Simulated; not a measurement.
# Th8Te8O8, a composed functional: a self-consistent calculation at fixed positions

Program: an electronic-structure code (development build), plane waves with its own PAW datasets. The cell is strained, with displaced atoms. It was generated, and needn't be a real material.

## Input

Lengths are in Å, energies in eV and positions fractional. Keys for the starting density, mixing and convergence are left out.

```yaml
crystal:
  lattice:
    - [8.336781, 4.240684, 0.102759]
    - [0.03673, 8.407907, 0.170076]
    - [4.17541, 0.173865, 7.410487]
  atoms:
    - { symbol: Th, position: [0.04053, 0.104847, 0.176156] }
    - { symbol: Th, position: [0.049603, 0.572035, 0.185578] }
    - { symbol: Th, position: [0.488778, 0.376417, 0.196436] }
    - { symbol: Th, position: [0.534025, 0.870998, 0.168303] }
    - { symbol: Th, position: [0.461898, 0.142756, 0.816075] }
    - { symbol: Th, position: [0.460689, 0.624089, 0.836071] }
    - { symbol: Th, position: [0.929676, 0.413105, 0.832821] }
    - { symbol: Th, position: [0.952316, 0.906507, 0.826239] }
    - { symbol: Te, position: [0.296573, 0.482976, 0.626131] }
    - { symbol: Te, position: [0.271013, 0.986908, 0.639959] }
    - { symbol: Te, position: [0.829044, 0.234123, 0.641055] }
    - { symbol: Te, position: [0.826236, 0.707608, 0.632533] }
    - { symbol: Te, position: [0.211273, 0.285438, 0.335464] }
    - { symbol: Te, position: [0.17125, 0.774096, 0.363659] }
    - { symbol: Te, position: [0.67251, 0.034406, 0.379799] }
    - { symbol: Te, position: [0.702742, 0.517569, 0.38151] }
    - { symbol: O, position: [0.383819, 0.426207, 0.000516] }
    - { symbol: O, position: [0.397516, 0.925631, 0.986466] }
    - { symbol: O, position: [0.842301, 0.199509, 0.004416] }
    - { symbol: O, position: [0.871372, 0.704816, 0.019701] }
    - { symbol: O, position: [0.128922, 0.316357, 0.996478] }
    - { symbol: O, position: [0.137133, 0.824531, 0.99122] }
    - { symbol: O, position: [0.616088, 0.070072, 0.004323] }
    - { symbol: O, position: [0.624544, 0.570839, 0.013901] }
kpoints:
  mp_grid: { grid: [3, 3, 3], shift: [0.0, 0.5, 0.0] }
magnetization:
  spin_polarized: false
scf:
  occupations: { method: fermi_dirac }
  lower_state_search: "off"
hamiltonian:
  pseudopotentials: { kind: paw }
  xc:
    exchange: { pbe: { weight: 1.0, kappa: 0.934, mu: 0.1619 } }
    correlation: lyp
basis:
  ecutwfc: 420
```

## Result

- Free energy: -164763.8363 eV per cell, -6865.1598 eV per atom (its zero depends on the PAW datasets)
- Energy extrapolated to zero smearing: -164763.8278 eV per cell
- Valence electrons: 272
- k-points at the start of the run: 14
- Spin: not polarised

Electrons near each atom are the smooth valence density's integral over a sphere (radii in Å: Th 1.40, Te 1.40, O 0.95). The spheres may overlap, only waves up to 11 Å⁻¹ are summed, and the values aren't ionic charges.

| Atom | Electrons |
|---|---|
| Th 1 | 8.47 |
| Th 2 | 8.62 |
| Th 3 | 8.67 |
| Th 4 | 8.57 |
| Th 5 | 8.50 |
| Th 6 | 8.55 |
| Th 7 | 8.62 |
| Th 8 | 8.54 |
| Te 9 | 14.30 |
| Te 10 | 14.29 |
| Te 11 | 14.37 |
| Te 12 | 14.34 |
| Te 13 | 14.53 |
| Te 14 | 14.35 |
| Te 15 | 14.26 |
| Te 16 | 14.27 |
| O 17 | 5.80 |
| O 18 | 5.70 |
| O 19 | 5.65 |
| O 20 | 5.66 |
| O 21 | 5.70 |
| O 22 | 5.66 |
| O 23 | 5.72 |
| O 24 | 5.73 |

Long-wave Fourier components of the smooth valence density, as its integral over the cell times exp(-iG·r), in electrons:

| h k l | d, Å | Re | Im |
|---|---|---|---|
| 0 0 1 | 7.397 | 3.51 | -1.31 |
| 0 1 0 | 7.307 | -5.46 | -3.97 |
| 1 0 1 | 7.263 | -11.2 | 3.71 |
| 1 0 0 | 7.238 | 3.13 | -3.31 |
| 1 1 0 | 7.227 | -2.17 | 3.46 |
| 1 1 1 | 6.098 | 5.61 | 4.21 |
| 0 1 -1 | 5.859 | 4.82 | -3.08 |
| 0 1 1 | 4.720 | 1.05 | 1.92 |
| 2 1 1 | 4.609 | -1.78 | 0.53 |
| 1 1 -1 | 4.567 | -7.83 | -8.55 |
| 1 -1 1 | 4.542 | 5.13 | 4.93 |
| 1 0 2 | 4.249 | -9.34 | 2.72 |
| 1 0 -1 | 4.234 | -0.62 | -4.69 |
| 1 -1 0 | 4.207 | -0.33 | -4.60 |

This state isn't known to be the ground state.
